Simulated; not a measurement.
# Ge2YbRb2, a composed functional: a self-consistent calculation at fixed positions

Program: an electronic-structure code (development build), plane waves with its own PAW datasets. The cell is a known structure type with other elements put in, at an estimated volume. It was generated, and needn't be a real material.

## Input

Lengths are in Å, energies in eV and positions fractional. Keys for the starting density, mixing and convergence are left out.

```yaml
crystal:
  lattice:
    - [0.0, 4.893222, 0.0]
    - [4.893222, 0.0, 0.0]
    - [2.446611, 2.446611, -6.062319]
  atoms:
    - { symbol: Ge, position: [0.375, 0.375, 0.25] }
    - { symbol: Ge, position: [0.625, 0.625, 0.75] }
    - { symbol: Yb, position: [0.0, 0.0, 0.0] }
    - { symbol: Rb, position: [0.75, 0.25, 0.5] }
    - { symbol: Rb, position: [0.25, 0.75, 0.5] }
kpoints:
  mp_grid: { grid: [4, 4, 3], shift: [0.0, 0.0, 0.5] }
magnetization:
  spin_polarized: false
scf:
  occupations: { method: fermi_dirac, width: 0.0133 }
  lower_state_search: "off"
hamiltonian:
  pseudopotentials: { kind: paw }
  xc: { exchange: { rpbe: 0.15, slater: 0.85 }, correlation: pbe }
basis:
  ecutwfc: 420
```

## Result

- Free energy: -28221.6319 eV per cell, -5644.3264 eV per atom (its zero depends on the PAW datasets)
- Energy extrapolated to zero smearing: -28221.6306 eV per cell
- Valence electrons: 70
- k-points at the start of the run: 17
- Spin: not polarised

Electrons near each atom are the smooth valence density's integral over a sphere (radii in Å: Ge 1.40, Yb 1.40, Rb 1.40). The spheres may overlap, only waves up to 11 Å⁻¹ are summed, and the values aren't ionic charges.

| Atom | Electrons |
|---|---|
| Ge 1 | 12.72 |
| Ge 2 | 12.72 |
| Yb 3 | 21.90 |
| Rb 4 | 7.59 |
| Rb 5 | 7.59 |

Long-wave Fourier components of the smooth valence density, as its integral over the cell times exp(-iG·r), in electrons:

| h k l | d, Å | Re | Im |
|---|---|---|---|
| 0 0 1 | 6.062 | 7.06 | 0.00 |
| 0 1 0 | 4.538 | 3.17 | 0.00 |
| 0 1 1 | 4.538 | 3.17 | 0.00 |
| 1 0 0 | 4.538 | 3.17 | 0.00 |
| 1 0 1 | 4.538 | 3.17 | 0.00 |
| 1 1 1 | 3.460 | 28.7 | 0.00 |
| 1 -1 0 | 3.460 | 28.7 | 0.00 |
| 0 1 2 | 3.116 | 30.8 | 0.00 |
| 0 1 -1 | 3.116 | 30.8 | 0.00 |
| 1 0 2 | 3.116 | 30.8 | 0.00 |
| 1 0 -1 | 3.116 | 30.8 | 0.00 |
| 0 0 2 | 3.031 | 5.57 | 0.00 |
| 1 1 0 | 3.005 | 24.6 | 0.00 |
| 1 1 2 | 3.005 | 24.6 | 0.00 |

This state isn't known to be the ground state.
